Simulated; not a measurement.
# OH2, r2SCAN: a self-consistent calculation at fixed positions

Program: an electronic-structure code (development build), plane waves with its own PAW datasets. The system is an isolated atom, molecule or cluster in a periodic box.

## Input

Lengths are in Å, energies in eV and positions fractional. Keys for the starting density, mixing and convergence are left out.

```yaml
crystal:
  lattice:
    - [12.335523, 0.0, 0.0]
    - [0.0, 11.76668, 0.0]
    - [0.0, 0.0, 11.54737]
  atoms:
    - { symbol: O, position: [0.49346312, 0.467587317, 0.476467822] }
    - { symbol: H, position: [0.553975115, 0.470471193, 0.523532178] }
    - { symbol: H, position: [0.446024885, 0.532412683, 0.511738616] }
kpoints:
  mp_grid: { grid: [1, 1, 1], shift: [0.0, 0.0, 0.0] }
magnetization:
  spin_polarized: false
scf:
  occupations: { method: gaussian, width: 0.0213 }
  lower_state_search: "off"
hamiltonian:
  pseudopotentials: { kind: paw }
  xc: r2scan
basis:
  ecutwfc: 500
```

## Result

- Free energy: -600.1770 eV per cell, -200.0590 eV per atom (its zero depends on the PAW datasets)
- Energy extrapolated to zero smearing: -600.1770 eV per cell
- Valence electrons: 8
- k-points at the start of the run: 1
- Spin: not polarised

Electrons near each atom are the smooth valence density's integral over a sphere (radii in Å: O 0.95, H 0.66). The spheres may overlap, only waves up to 11 Å⁻¹ are summed, and the values aren't ionic charges.

| Atom | Electrons |
|---|---|
| O 1 | 5.95 |
| H 2 | 1.18 |
| H 3 | 0.88 |

Long-wave Fourier components of the smooth valence density, as its integral over the cell times exp(-iG·r), in electrons:

| h k l | d, Å | Re | Im |
|---|---|---|---|
| 1 0 0 | 12.335 | -7.75 | -0.27 |
| 0 1 0 | 11.767 | -7.64 | -1.29 |
| 0 0 1 | 11.547 | -7.70 | -0.80 |
| 1 1 0 | 8.514 | 7.40 | 1.52 |
| 1 -1 0 | 8.514 | 7.39 | -1.01 |
| 1 0 1 | 8.430 | 7.41 | 1.05 |
| 1 0 -1 | 8.430 | 7.50 | -0.53 |
| 0 1 1 | 8.242 | 7.19 | 2.01 |
| 0 1 -1 | 8.242 | 7.52 | 0.47 |
| 1 1 1 | 6.853 | -6.92 | -2.20 |
| 1 1 -1 | 6.853 | -7.33 | -0.72 |
| 1 -1 1 | 6.853 | -7.24 | 0.20 |
| 1 -1 -1 | 6.853 | -6.99 | 1.74 |
| 2 0 0 | 6.168 | 7.04 | 0.50 |

This state isn't known to be the ground state.
